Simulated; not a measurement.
# ZrTa, a composed functional: a self-consistent calculation at fixed positions

Program: an electronic-structure code (development build), plane waves with its own PAW datasets. The cell is a known structure type with other elements put in, at an estimated volume. It was generated, and needn't be a real material.

## Input

Lengths are in Å, energies in eV and positions fractional. Keys for the starting density, mixing and convergence are left out.

```yaml
crystal:
  lattice:
    - [3.508016, 0.0, 0.0]
    - [0.0, 3.508016, 0.0]
    - [0.0, 0.0, 3.508016]
  atoms:
    - { symbol: Zr, position: [0.5, 0.5, 0.5] }
    - { symbol: Ta, position: [0.0, 0.0, 0.0] }
kpoints:
  mp_grid: { grid: [5, 5, 5], shift: [0.0, 0.0, 0.0] }
magnetization:
  spin_polarized: false
scf:
  occupations: { method: cold, width: 0.0864 }
  lower_state_search: "off"
hamiltonian:
  pseudopotentials: { kind: paw }
  xc: { exchange: { slater: 0.19, b88: 0.81 }, correlation: lda }
basis:
  ecutwfc: 420
```

## Result

- Free energy: -14193.7109 eV per cell, -7096.8554 eV per atom (its zero depends on the PAW datasets)
- Energy extrapolated to zero smearing: -14193.7091 eV per cell
- Valence electrons: 25
- k-points at the start of the run: 10
- Spin: not polarised

Electrons near each atom are the smooth valence density's integral over a sphere (radii in Å: Zr 1.40, Ta 1.40). The spheres may overlap, only waves up to 11 Å⁻¹ are summed, and the values aren't ionic charges.

| Atom | Electrons |
|---|---|
| Zr 1 | 10.19 |
| Ta 2 | 11.16 |

Long-wave Fourier components of the smooth valence density, as its integral over the cell times exp(-iG·r), in electrons:

| h k l | d, Å | Re | Im |
|---|---|---|---|
| 0 0 1 | 3.508 | 0.73 | 0.00 |
| 0 1 0 | 3.508 | 0.73 | 0.00 |
| 1 0 0 | 3.508 | 0.73 | 0.00 |
| 0 1 1 | 2.481 | 9.67 | 0.00 |
| 0 1 -1 | 2.481 | 9.67 | 0.00 |
| 1 0 1 | 2.481 | 9.67 | 0.00 |
| 1 0 -1 | 2.481 | 9.67 | 0.00 |
| 1 1 0 | 2.481 | 9.67 | 0.00 |
| 1 -1 0 | 2.481 | 9.67 | 0.00 |
| 1 1 1 | 2.025 | 0.27 | 0.00 |
| 1 1 -1 | 2.025 | 0.27 | 0.00 |
| 1 -1 1 | 2.025 | 0.27 | 0.00 |
| 1 -1 -1 | 2.025 | 0.27 | 0.00 |
| 0 0 2 | 1.754 | 4.89 | 0.00 |

This state isn't known to be the ground state.
